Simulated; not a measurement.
# Si4Ti12B2, PBE: a self-consistent calculation at fixed positions

Program: an electronic-structure code (development build), plane waves with its own PAW datasets. The cell is strained, with displaced atoms. It was generated, and needn't be a real material.

## Input

Lengths are in Å, energies in eV and positions fractional. Keys for the starting density, mixing and convergence are left out.

```yaml
crystal:
  lattice:
    - [3.339842, 5.841206, 0.036857]
    - [-3.286703, 5.831411, 3.340747]
    - [-0.034446, 0.061658, 6.537585]
  atoms:
    - { symbol: Si, position: [0.326158, 0.334787, 0.107933] }
    - { symbol: Si, position: [0.338922, 0.327488, 0.601238] }
    - { symbol: Si, position: [0.66153, 0.645326, 0.441483] }
    - { symbol: Si, position: [0.676452, 0.670596, 0.91045] }
    - { symbol: Ti, position: [0.602512, 0.403822, 0.280974] }
    - { symbol: Ti, position: [0.636373, 0.378102, 0.798433] }
    - { symbol: Ti, position: [0.408889, 0.996228, 0.008267] }
    - { symbol: Ti, position: [0.387424, 0.992278, 0.509814] }
    - { symbol: Ti, position: [0.012552, 0.621333, 0.191179] }
    - { symbol: Ti, position: [0.014004, 0.599599, 0.719366] }
    - { symbol: Ti, position: [0.249791, 0.76165, 0.370637] }
    - { symbol: Ti, position: [0.256367, 0.780784, 0.826347] }
    - { symbol: Ti, position: [0.747386, 0.999724, 0.245105] }
    - { symbol: Ti, position: [0.761449, 0.013095, 0.734426] }
    - { symbol: Ti, position: [0.99316, 0.261694, 0.103703] }
    - { symbol: Ti, position: [0.998113, 0.221395, 0.649609] }
    - { symbol: B, position: [0.998098, 0.00816, 0.98282] }
    - { symbol: B, position: [0.003631, 0.007815, 0.49262] }
kpoints:
  mp_grid: { grid: [3, 3, 3], shift: [0.0, 0.5, 0.0] }
magnetization:
  spin_polarized: false
scf:
  occupations: { method: fermi_dirac }
  lower_state_search: "off"
hamiltonian:
  pseudopotentials: { kind: paw }
  xc: pbe
basis:
  ecutwfc: 420
```

## Result

- Free energy: -32860.3381 eV per cell, -1825.5743 eV per atom (its zero depends on the PAW datasets)
- Energy extrapolated to zero smearing: -32860.1097 eV per cell
- Valence electrons: 166
- k-points at the start of the run: 14
- Spin: not polarised

Electrons near each atom are the smooth valence density's integral over a sphere (radii in Å: Si 1.40, Ti 1.40, B 1.15). The spheres may overlap, only waves up to 11 Å⁻¹ are summed, and the values aren't ionic charges.

| Atom | Electrons |
|---|---|
| Si 1 | 3.76 |
| Si 2 | 3.68 |
| Si 3 | 3.79 |
| Si 4 | 3.84 |
| Ti 5 | 11.08 |
| Ti 6 | 11.27 |
| Ti 7 | 11.08 |
| Ti 8 | 11.23 |
| Ti 9 | 11.02 |
| Ti 10 | 11.10 |
| Ti 11 | 11.23 |
| Ti 12 | 11.40 |
| Ti 13 | 11.12 |
| Ti 14 | 11.33 |
| Ti 15 | 11.28 |
| Ti 16 | 11.51 |
| B 17 | 3.06 |
| B 18 | 3.03 |

Long-wave Fourier components of the smooth valence density, as its integral over the cell times exp(-iG·r), in electrons:

| h k l | d, Å | Re | Im |
|---|---|---|---|
| 1 1 0 | 5.820 | 12.6 | -3.28 |
| 1 0 0 | 5.778 | 9.16 | 0.53 |
| 0 1 1 | 5.721 | -0.73 | -0.88 |
| 0 1 0 | 5.717 | 12.3 | -0.45 |
| 0 0 1 | 5.630 | 1.62 | 4.59 |
| 1 1 1 | 4.714 | -0.26 | 2.57 |
| 1 0 -1 | 4.663 | 2.49 | -0.62 |
| 1 2 1 | 3.672 | 0.08 | 4.53 |
| 1 -1 -1 | 3.627 | -0.77 | 3.34 |
| 1 0 1 | 3.603 | 2.45 | 7.21 |
| 1 1 -1 | 3.600 | -8.51 | -3.09 |
| 2 1 0 | 3.364 | -24.7 | 9.01 |
| 1 2 0 | 3.328 | -23.3 | -6.57 |
| 0 2 1 | 3.319 | 1.00 | 0.03 |

This state isn't known to be the ground state.
